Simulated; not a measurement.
# Dy2O11Re2Ba4, a composed functional: a self-consistent calculation at fixed positions

Program: an electronic-structure code (development build), plane waves with its own PAW datasets. The cell is a crystal's, with a point defect. It was generated, and needn't be a real material.

## Input

Lengths are in Å, energies in eV and positions fractional. Keys for the starting density, mixing and convergence are left out.

```yaml
crystal:
  lattice:
    - [-4.299553, 8.225603, 4.083887]
    - [4.224854, -0.104913, 4.219014]
    - [4.183893, 4.086947, -0.063952]
  atoms:
    - { symbol: Dy, position: [0.249189, 0.756293, 0.49378], spin: 5.0 }
    - { symbol: Dy, position: [0.749535, 0.249436, 0.498114], spin: 5.0 }
    - { symbol: O, position: [0.372116, 0.617634, 0.262565] }
    - { symbol: O, position: [0.874289, 0.127084, 0.242912] }
    - { symbol: O, position: [0.126423, 0.865857, 0.254945] }
    - { symbol: O, position: [0.62313, 0.372072, 0.254851] }
    - { symbol: O, position: [0.122849, 0.87886, 0.747448] }
    - { symbol: O, position: [0.622356, 0.367909, 0.758263] }
    - { symbol: O, position: [0.373663, 0.628447, 0.759075] }
    - { symbol: O, position: [0.880393, 0.121124, 0.745641] }
    - { symbol: O, position: [0.626044, 0.873399, 0.753503] }
    - { symbol: O, position: [0.372806, 0.112785, 0.260032] }
    - { symbol: O, position: [0.875136, 0.623069, 0.259778] }
    - { symbol: Re, position: [0.002727, 0.998183, 0.008281], spin: 2.0 }
    - { symbol: Re, position: [0.496813, 0.504488, 0.00451], spin: 2.0 }
    - { symbol: Ba, position: [0.128562, 0.383678, 0.244488] }
    - { symbol: Ba, position: [0.625481, 0.868601, 0.257339] }
    - { symbol: Ba, position: [0.373644, 0.121889, 0.747663] }
    - { symbol: Ba, position: [0.878654, 0.626346, 0.748185] }
kpoints:
  mp_grid: { grid: [2, 4, 4], shift: [0.0, 0.0, 0.0] }
magnetization:
  spin_polarized: true
scf:
  occupations: { method: fermi_dirac }
hamiltonian:
  pseudopotentials: { kind: paw }
  xc: { exchange: { slater: 0.34, rpw86: 0.66 }, correlation: pbe }
total_charge: -1
basis:
  ecutwfc: 420
```

## Result

- Free energy: -72538.9688 eV per cell, -3817.8405 eV per atom (its zero depends on the PAW datasets)
- Energy extrapolated to zero smearing: -72538.7944 eV per cell
- Valence electrons: 177
- k-points at the start of the run: 20
- Spin: collinear
- Total spin moment of the cell: about 5.2 μB

Electrons near each atom are the smooth valence density's integral over a sphere (radii in Å: Dy 1.40, O 0.95, Re 1.40, Ba 1.40). The spheres may overlap, only waves up to 11 Å⁻¹ are summed, and the values aren't ionic charges. The spin moments are the program's own, from other spheres that don't overlap.

| Atom | Electrons | Spin moment, μB |
|---|---|---|
| Dy 1 | 18.62 | 4.78 |
| Dy 2 | 18.56 | 4.89 |
| O 3 | 5.70 | -0.03 |
| O 4 | 5.68 | -0.06 |
| O 5 | 5.74 | -0.03 |
| O 6 | 5.71 | -0.03 |
| O 7 | 5.68 | -0.04 |
| O 8 | 5.66 | -0.03 |
| O 9 | 5.70 | -0.05 |
| O 10 | 5.68 | -0.04 |
| O 11 | 5.68 | -0.04 |
| O 12 | 5.69 | -0.02 |
| O 13 | 5.68 | -0.05 |
| Re 14 | 13.64 | -1.21 |
| Re 15 | 13.70 | -1.11 |
| Ba 16 | 7.39 | -0.01 |
| Ba 17 | 7.37 | -0.01 |
| Ba 18 | 7.39 | -0.01 |
| Ba 19 | 7.38 | -0.01 |

Long-wave Fourier components of the smooth valence density, as its integral over the cell times exp(-iG·r), in electrons:

| h k l | d, Å | Re | Im |
|---|---|---|---|
| 1 0 0 | 9.626 | -3.79 | 2.96 |
| 0 1 0 | 5.129 | 4.58 | 4.92 |
| 0 1 1 | 5.040 | -3.94 | 4.45 |
| 1 0 1 | 5.011 | -4.10 | -4.02 |
| 1 -1 0 | 4.919 | -9.98 | -5.88 |
| 0 0 1 | 4.855 | -10.4 | -7.05 |
| 2 0 0 | 4.813 | -9.41 | 5.14 |
| 1 1 1 | 4.755 | -8.56 | 3.94 |
| 1 -1 -1 | 4.223 | 45.6 | 1.11 |
| 1 1 0 | 4.216 | 56.1 | -0.16 |
| 2 0 1 | 4.124 | 45.5 | 0.76 |
| 2 -1 0 | 3.885 | -4.12 | -3.97 |
| 1 0 -1 | 3.874 | 4.08 | 3.26 |
| 2 1 1 | 3.762 | 3.94 | 2.61 |

This state isn't known to be the ground state. An open f shell has many self-consistent states, and a run often ends in a higher one.
